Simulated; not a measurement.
# LaS, a composed functional: a self-consistent calculation at fixed positions

Program: an electronic-structure code (development build), plane waves with its own PAW datasets. The cell is a known structure type with other elements put in, at an estimated volume, with no exact symmetry. It was generated, and needn't be a real material.

## Input

Lengths are in Å, energies in eV and positions fractional. Keys for the starting density, mixing and convergence are left out.

```yaml
crystal:
  lattice:
    - [3.81126707, 0.08320913, -0.04120715]
    - [0.08320913, 3.79994121, -0.06499506]
    - [-0.04241542, -0.06690006, 3.94195592]
  atoms:
    - { symbol: La, position: [0.4772, 0.53648, 0.462754] }
    - { symbol: S, position: [0.980318, 0.958296, 0.044405] }
kpoints:
  mp_grid: { grid: [5, 5, 5], shift: [0.0, 0.0, 0.0] }
magnetization:
  spin_polarized: false
scf:
  occupations: { method: tetrahedron }
  lower_state_search: "off"
hamiltonian:
  pseudopotentials: { kind: paw }
  xc:
    exchange: { pbe: { weight: 1.0, kappa: 1.283, mu: 0.1367 } }
    correlation: pbe
basis:
  ecutwfc: 420
```

## Result

- Free energy: -7056.9168 eV per cell, -3528.4584 eV per atom (its zero depends on the PAW datasets)
- Valence electrons: 17
- k-points at the start of the run: 63
- Spin: not polarised

Electrons near each atom are the smooth valence density's integral over a sphere (radii in Å: La 1.40, S 1.32). The spheres may overlap, only waves up to 11 Å⁻¹ are summed, and the values aren't ionic charges.

| Atom | Electrons |
|---|---|
| La 1 | 8.16 |
| S 2 | 5.21 |

Long-wave Fourier components of the smooth valence density, as its integral over the cell times exp(-iG·r), in electrons:

| h k l | d, Å | Re | Im |
|---|---|---|---|
| 0 0 1 | 3.940 | -2.00 | -2.46 |
| 1 0 0 | 3.808 | -1.86 | -0.34 |
| 0 1 0 | 3.796 | -1.86 | 2.27 |
| 0 1 -1 | 2.780 | 5.02 | -0.37 |
| 1 0 -1 | 2.766 | 5.48 | 0.57 |
| 1 1 0 | 2.748 | 5.39 | 0.54 |
| 1 0 1 | 2.710 | 5.16 | 0.87 |
| 0 1 1 | 2.689 | 5.35 | -0.02 |
| 1 -1 0 | 2.632 | 4.81 | 0.83 |
| 1 1 -1 | 2.296 | -1.09 | 1.46 |
| 1 1 1 | 2.214 | -0.85 | -0.18 |
| 1 -1 1 | 2.198 | -0.63 | -1.51 |
| 1 -1 -1 | 2.179 | -0.83 | -0.12 |
| 0 0 2 | 1.970 | 1.82 | 0.26 |

This state isn't known to be the ground state.
